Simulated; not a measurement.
# Br2Ba2H2, a composed functional: a self-consistent calculation at fixed positions

Program: an electronic-structure code (development build), plane waves with its own PAW datasets. The cell is a known structure type with other elements put in, then strained and with its atoms displaced. It was generated, and needn't be a real material.

## Input

Lengths are in Å, energies in eV and positions fractional. Keys for the starting density, mixing and convergence are left out.

```yaml
crystal:
  lattice:
    - [4.421512, -0.024825, 0.002403]
    - [-0.024825, 4.372102, -5.4e-05]
    - [0.003958, -9.0e-05, 7.206242]
  atoms:
    - { symbol: Br, position: [0.237855, 0.267873, 0.665342] }
    - { symbol: Br, position: [0.694185, 0.758927, 0.349019] }
    - { symbol: Ba, position: [0.290847, 0.218816, 0.15847] }
    - { symbol: Ba, position: [0.770648, 0.765695, 0.823713] }
    - { symbol: H, position: [0.764634, 0.225123, 0.98827] }
    - { symbol: H, position: [0.236675, 0.680017, 0.959357] }
kpoints:
  mp_grid: { grid: [4, 4, 3], shift: [0.5, 0.5, 0.0] }
magnetization:
  spin_polarized: false
scf:
  occupations: { method: fermi_dirac }
  lower_state_search: "off"
hamiltonian:
  pseudopotentials: { kind: paw }
  xc:
    exchange: { pbe: { weight: 1.0, kappa: 1.078, mu: 0.1682 } }
    correlation: pbe
basis:
  ecutwfc: 420
```

## Result

- Free energy: -17355.9848 eV per cell, -2892.6641 eV per atom (its zero depends on the PAW datasets)
- Energy extrapolated to zero smearing: -17355.9848 eV per cell
- Valence electrons: 36
- k-points at the start of the run: 24
- Spin: not polarised

Electrons near each atom are the smooth valence density's integral over a sphere (radii in Å: Br 1.40, Ba 1.40, H 0.66). The spheres may overlap, only waves up to 11 Å⁻¹ are summed, and the values aren't ionic charges.

| Atom | Electrons |
|---|---|
| Br 1 | 6.12 |
| Br 2 | 6.13 |
| Ba 3 | 7.40 |
| Ba 4 | 7.43 |
| H 5 | 0.68 |
| H 6 | 0.67 |

Long-wave Fourier components of the smooth valence density, as the integral over the cell of the density times exp(-iG·r), in electrons:

| h k l | d, Å | Re | Im |
|---|---|---|---|
| 0 0 1 | 7.206 | 3.31 | 1.11 |
| 1 0 0 | 4.421 | -1.83 | -0.13 |
| 0 1 0 | 4.372 | 1.16 | 0.03 |
| 1 0 1 | 3.770 | -1.05 | 2.51 |
| 1 0 -1 | 3.767 | 1.92 | -3.59 |
| 0 1 -1 | 3.738 | 2.23 | 0.20 |
| 0 1 1 | 3.738 | -1.10 | -1.87 |
| 0 0 2 | 3.603 | -6.03 | 0.34 |
| 1 -1 0 | 3.126 | 11.3 | 0.60 |
| 1 1 0 | 3.091 | -11.5 | 0.69 |
| 1 -1 1 | 2.869 | -1.99 | -0.69 |
| 1 -1 -1 | 2.867 | -0.55 | -1.65 |
| 1 1 1 | 2.842 | -0.06 | 1.13 |
| 1 1 -1 | 2.840 | 2.43 | 1.33 |

This state isn't known to be the ground state.
